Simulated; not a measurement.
# Bi2O9SrTa2, RPBE: a self-consistent calculation at fixed positions

Program: an electronic-structure code (development build), plane waves with its own PAW datasets. The cell is strained, with displaced atoms. It was generated, and needn't be a real material.

## Input

Lengths are in Å, energies in eV and positions fractional. Keys for the starting density, mixing and convergence are left out.

```yaml
crystal:
  lattice:
    - [-1.78659186, 2.02069751, 12.92514208]
    - [2.22686455, -2.06334036, 13.00057002]
    - [1.72949205, 2.00624054, -12.93180259]
  atoms:
    - { symbol: Bi, position: [0.2052159, 0.20479893, 0.01197761] }
    - { symbol: Bi, position: [0.80373109, 0.81215227, 0.01281996] }
    - { symbol: O, position: [0.51341927, 0.50175645, 0.01780207] }
    - { symbol: O, position: [0.34837549, 0.33447376, 0.99031592] }
    - { symbol: O, position: [0.63683913, 0.65552974, 0.9886107] }
    - { symbol: Sr, position: [0.99435079, 0.99795039, 0.99263401] }
    - { symbol: O, position: [0.75416332, 0.25195011, 0.50378065] }
    - { symbol: O, position: [0.25441618, 0.75834873, 0.51586366] }
    - { symbol: O, position: [0.57616571, 0.0803934, 0.50425121] }
    - { symbol: O, position: [0.07586773, 0.57080637, 0.49557311] }
    - { symbol: O, position: [0.42266796, 0.92652349, 0.49921363] }
    - { symbol: O, position: [0.9185174, 0.42322215, 0.49674915] }
    - { symbol: Ta, position: [0.4152947, 0.41123897, 0.99789089] }
    - { symbol: Ta, position: [0.59063674, 0.58602073, 0.00601703] }
kpoints:
  mp_grid: { grid: [5, 5, 6], shift: [0.5, 0.5, 0.5] }
magnetization:
  spin_polarized: false
scf:
  occupations: { method: cold, width: 0.0665 }
  lower_state_search: "off"
hamiltonian:
  pseudopotentials: { kind: paw }
  xc: rpbe
basis:
  ecutwfc: 420
```

## Result

- Free energy: -53396.8109 eV per cell, -3814.0579 eV per atom (its zero depends on the PAW datasets)
- Energy extrapolated to zero smearing: -53396.8109 eV per cell
- Valence electrons: 120
- k-points at the start of the run: 75
- Spin: not polarised

Electrons near each atom are the smooth valence density's integral over a sphere (radii in Å: Bi 1.40, O 0.95, Sr 1.40, Ta 1.40). The spheres may overlap, only waves up to 11 Å⁻¹ are summed, and the values aren't ionic charges.

| Atom | Electrons |
|---|---|
| Bi 1 | 12.45 |
| Bi 2 | 12.44 |
| O 3 | 5.69 |
| O 4 | 5.78 |
| O 5 | 5.82 |
| Sr 6 | 8.01 |
| O 7 | 5.60 |
| O 8 | 5.60 |
| O 9 | 5.79 |
| O 10 | 5.76 |
| O 11 | 5.79 |
| O 12 | 5.77 |
| Ta 13 | 12.07 |
| Ta 14 | 12.17 |

Long-wave Fourier components of the smooth valence density, as the integral over the cell of the density times exp(-iG·r), in electrons:

| h k l | d, Å | Re | Im |
|---|---|---|---|
| 1 1 -1 | 12.957 | 2.21 | 0.18 |
| 2 2 -2 | 6.479 | 4.06 | -0.08 |
| 3 3 -3 | 4.319 | -20.2 | 0.20 |
| 0 1 -1 | 3.979 | -12.3 | -0.64 |
| 1 0 0 | 3.976 | -13.7 | 0.59 |
| 0 1 0 | 3.928 | -12.2 | -0.89 |
| 1 0 -1 | 3.888 | -14.0 | 0.48 |
| 1 2 -2 | 3.652 | -4.92 | -1.30 |
| 2 1 -1 | 3.645 | -4.48 | 1.64 |
| 1 2 -1 | 3.642 | -4.19 | 1.28 |
| 2 1 -2 | 3.549 | -3.33 | -1.01 |
| 4 4 -4 | 3.239 | -13.6 | 0.55 |
| 2 3 -2 | 3.197 | 27.7 | -0.35 |
| 2 3 -3 | 3.183 | 27.9 | -0.45 |

This state isn't known to be the ground state.
